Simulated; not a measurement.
# Lu2O6B2, r2SCAN: a self-consistent calculation at fixed positions

Program: an electronic-structure code (development build), plane waves with its own PAW datasets. The cell is a slab in vacuum. It was generated, and needn't be a real material.

## Input

Lengths are in Å, energies in eV and positions fractional. Keys for the starting density, mixing and convergence are left out.

```yaml
crystal:
  lattice:
    - [5.035833, 0.0, 0.0]
    - [2.522287, 4.262859, 0.0]
    - [0.0, 0.0, 14.541657]
  atoms:
    - { symbol: Lu, position: [0.722938, 0.685915, 0.320313] }
    - { symbol: Lu, position: [0.387678, 0.38385, 0.143126] }
    - { symbol: O, position: [0.781297, 0.308092, 0.224891] }
    - { symbol: O, position: [0.04501, 0.735607, 0.231187] }
    - { symbol: O, position: [0.301955, 0.039877, 0.234137] }
    - { symbol: O, position: [0.965428, 0.432551, 0.043448] }
    - { symbol: O, position: [0.730442, 0.959577, 0.041048] }
    - { symbol: O, position: [0.424595, 0.702691, 0.044011] }
    - { symbol: B, position: [0.066508, 0.015525, 0.228597] }
    - { symbol: B, position: [0.704021, 0.70213, 0.038979] }
kpoints:
  mp_grid: { grid: [4, 4, 1], shift: [0.0, 0.0, 0.0] }
magnetization:
  spin_polarized: false
scf:
  occupations: { method: fermi_dirac }
  lower_state_search: "off"
hamiltonian:
  pseudopotentials: { kind: paw }
  xc: r2scan
basis:
  ecutwfc: 500
```

## Result

- Free energy: -33219.3801 eV per cell, -3321.9380 eV per atom (its zero depends on the PAW datasets)
- Energy extrapolated to zero smearing: -33219.3055 eV per cell
- Valence electrons: 92
- k-points at the start of the run: 10
- Spin: not polarised

Electrons near each atom are the smooth valence density's integral over a sphere (radii in Å: Lu 1.40, O 0.95, B 1.15). The spheres may overlap, only waves up to 11 Å⁻¹ are summed, and the values aren't ionic charges.

| Atom | Electrons |
|---|---|
| Lu 1 | 22.69 |
| Lu 2 | 22.90 |
| O 3 | 5.90 |
| O 4 | 5.90 |
| O 5 | 6.02 |
| O 6 | 5.78 |
| O 7 | 5.76 |
| O 8 | 5.76 |
| B 9 | 5.41 |
| B 10 | 5.61 |

Long-wave Fourier components of the smooth valence density, as its integral over the cell times exp(-iG·r), in electrons:

| h k l | d, Å | Re | Im |
|---|---|---|---|
| 0 0 1 | 14.542 | 27.6 | -66.9 |
| 0 0 2 | 7.271 | -21.5 | -19.7 |
| 0 0 3 | 4.847 | 7.39 | 0.02 |
| 1 1 0 | 4.338 | -13.9 | 3.16 |
| 1 0 0 | 4.334 | -13.4 | 10.3 |
| 0 1 0 | 4.263 | -20.1 | 9.64 |
| 1 1 1 | 4.157 | 7.75 | 23.5 |
| 1 1 -1 | 4.157 | 3.75 | 3.65 |
| 1 0 1 | 4.154 | -0.87 | -1.70 |
| 1 0 -1 | 4.154 | -14.8 | -20.1 |
| 0 1 1 | 4.091 | -0.66 | 4.08 |
| 0 1 -1 | 4.091 | -13.6 | -25.4 |
| 1 1 2 | 3.725 | 26.9 | -11.8 |
| 1 1 -2 | 3.725 | -21.1 | 16.9 |

This state isn't known to be the ground state.
